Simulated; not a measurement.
# Br6S2Pt, a composed functional: a self-consistent calculation at fixed positions

Program: an electronic-structure code (development build), plane waves with its own PAW datasets. The cell is a known structure type with other elements put in, then strained and with its atoms displaced. It was generated, and needn't be a real material.

## Input

Lengths are in Å, energies in eV and positions fractional. Keys for the starting density, mixing and convergence are left out.

```yaml
crystal:
  lattice:
    - [4.434161, 0.047756, -0.043809]
    - [-0.472684, 6.953596, 0.014074]
    - [-1.279377, -2.151808, 8.168257]
  atoms:
    - { symbol: Br, position: [0.255169, 0.197496, 0.43186] }
    - { symbol: Br, position: [0.707656, 0.78182, 0.539793] }
    - { symbol: S, position: [0.299344, 0.237875, 0.234686] }
    - { symbol: S, position: [0.679474, 0.753453, 0.781576] }
    - { symbol: Br, position: [0.309666, 0.155584, 0.860667] }
    - { symbol: Br, position: [0.702595, 0.860785, 0.150332] }
    - { symbol: Pt, position: [0.993674, 0.006279, 0.993537] }
    - { symbol: Br, position: [0.108769, 0.494478, 0.214642] }
    - { symbol: Br, position: [0.897004, 0.497884, 0.768393] }
kpoints:
  mp_grid: { grid: [4, 3, 3], shift: [0.5, 0.5, 0.5] }
magnetization:
  spin_polarized: false
scf:
  occupations: { method: fermi_dirac }
  lower_state_search: "off"
hamiltonian:
  pseudopotentials: { kind: paw }
  xc:
    exchange: { pbe: { weight: 1.0, kappa: 1.116, mu: 0.1101 } }
    correlation: pbesol
basis:
  ecutwfc: 420
```

## Result

- Free energy: -30504.8571 eV per cell, -3389.4286 eV per atom (its zero depends on the PAW datasets)
- Energy extrapolated to zero smearing: -30504.8561 eV per cell
- Valence electrons: 72
- k-points at the start of the run: 18
- Spin: not polarised

Electrons near each atom are the smooth valence density's integral over a sphere (radii in Å: Br 1.40, S 1.32, Pt 1.40). The spheres may overlap, only waves up to 11 Å⁻¹ are summed, and the values aren't ionic charges.

| Atom | Electrons |
|---|---|
| Br 1 | 6.62 |
| Br 2 | 6.14 |
| S 3 | 6.15 |
| S 4 | 5.59 |
| Br 5 | 6.23 |
| Br 6 | 6.17 |
| Pt 7 | 17.20 |
| Br 8 | 6.25 |
| Br 9 | 6.23 |

Long-wave Fourier components of the smooth valence density, as its integral over the cell times exp(-iG·r), in electrons:

| h k l | d, Å | Re | Im |
|---|---|---|---|
| 0 0 1 | 8.158 | 16.4 | -0.59 |
| 0 1 0 | 6.733 | 15.1 | -1.02 |
| 0 1 -1 | 5.987 | 21.2 | -0.55 |
| 0 1 1 | 4.649 | 8.93 | -1.64 |
| 1 0 0 | 4.354 | 13.8 | 0.21 |
| 1 0 -1 | 4.168 | 22.0 | 0.34 |
| 0 0 2 | 4.079 | 3.00 | 2.22 |
| 0 1 -2 | 3.959 | 11.5 | -1.65 |
| 1 -1 0 | 3.835 | 24.6 | 1.93 |
| 1 1 -1 | 3.597 | 5.14 | 0.28 |
| 1 0 1 | 3.581 | 5.42 | 0.18 |
| 1 1 0 | 3.500 | -12.7 | -1.16 |
| 1 -1 -1 | 3.492 | 2.82 | 1.38 |
| 1 -1 1 | 3.450 | 13.9 | 0.35 |

This state isn't known to be the ground state.
